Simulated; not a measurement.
# Se, PBE: a self-consistent calculation at fixed positions

Program: an electronic-structure code (development build), plane waves with its own PAW datasets. The system is an isolated atom, molecule or cluster in a periodic box.

## Input

Lengths are in Å, energies in eV and positions fractional. Keys for the starting density, mixing and convergence are left out.

```yaml
crystal:
  lattice:
    - [8.136482, 0.0, 0.0]
    - [0.0, 8.184612, 0.0]
    - [0.0, 0.0, 7.921609]
  atoms:
    - { symbol: Se, position: [0.5, 0.5, 0.5], spin: 3.0 }
kpoints:
  mp_grid: { grid: [1, 1, 1], shift: [0.0, 0.0, 0.0] }
magnetization:
  spin_polarized: true
scf:
  occupations: { method: gaussian, width: 0.1719 }
hamiltonian:
  pseudopotentials: { kind: paw }
  xc: pbe
basis:
  ecutwfc: 420
```

## Result

- Free energy: -5466.4682 eV per cell, -5466.4682 eV per atom (its zero depends on the PAW datasets)
- Energy extrapolated to zero smearing: -5466.4267 eV per cell
- Valence electrons: 16
- k-points at the start of the run: 1 (the crystal's symmetry wasn't imposed)
- Spin: collinear
- Total spin moment of the cell: about -2.0 μB

Electrons near each atom are the smooth valence density's integral over a sphere (radii in Å: Se 1.40). The spheres may overlap, only waves up to 11 Å⁻¹ are summed, and the values aren't ionic charges. The spin moments are the program's own, from other spheres that don't overlap.

| Atom | Electrons | Spin moment, μB |
|---|---|---|
| Se 1 | 14.47 | -2.00 |

Long-wave Fourier components of the smooth valence density, as its integral over the cell times exp(-iG·r), in electrons:

| h k l | d, Å | Re | Im |
|---|---|---|---|
| 0 1 0 | 8.185 | -15.0 | 0.00 |
| 1 0 0 | 8.136 | -15.0 | 0.00 |
| 0 0 1 | 7.922 | -15.0 | 0.00 |
| 1 1 0 | 5.770 | 14.2 | 0.00 |
| 1 -1 0 | 5.770 | 14.0 | 0.00 |
| 0 1 1 | 5.692 | 14.0 | 0.00 |
| 0 1 -1 | 5.692 | 14.1 | 0.00 |
| 1 0 1 | 5.676 | 14.1 | 0.00 |
| 1 0 -1 | 5.676 | 14.0 | 0.00 |
| 1 1 1 | 4.664 | -13.4 | 0.00 |
| 1 1 -1 | 4.664 | -13.4 | 0.00 |
| 1 -1 1 | 4.664 | -13.3 | 0.00 |
| 1 -1 -1 | 4.664 | -13.1 | 0.00 |
| 0 2 0 | 4.092 | 12.6 | 0.00 |

This state isn't known to be the ground state.
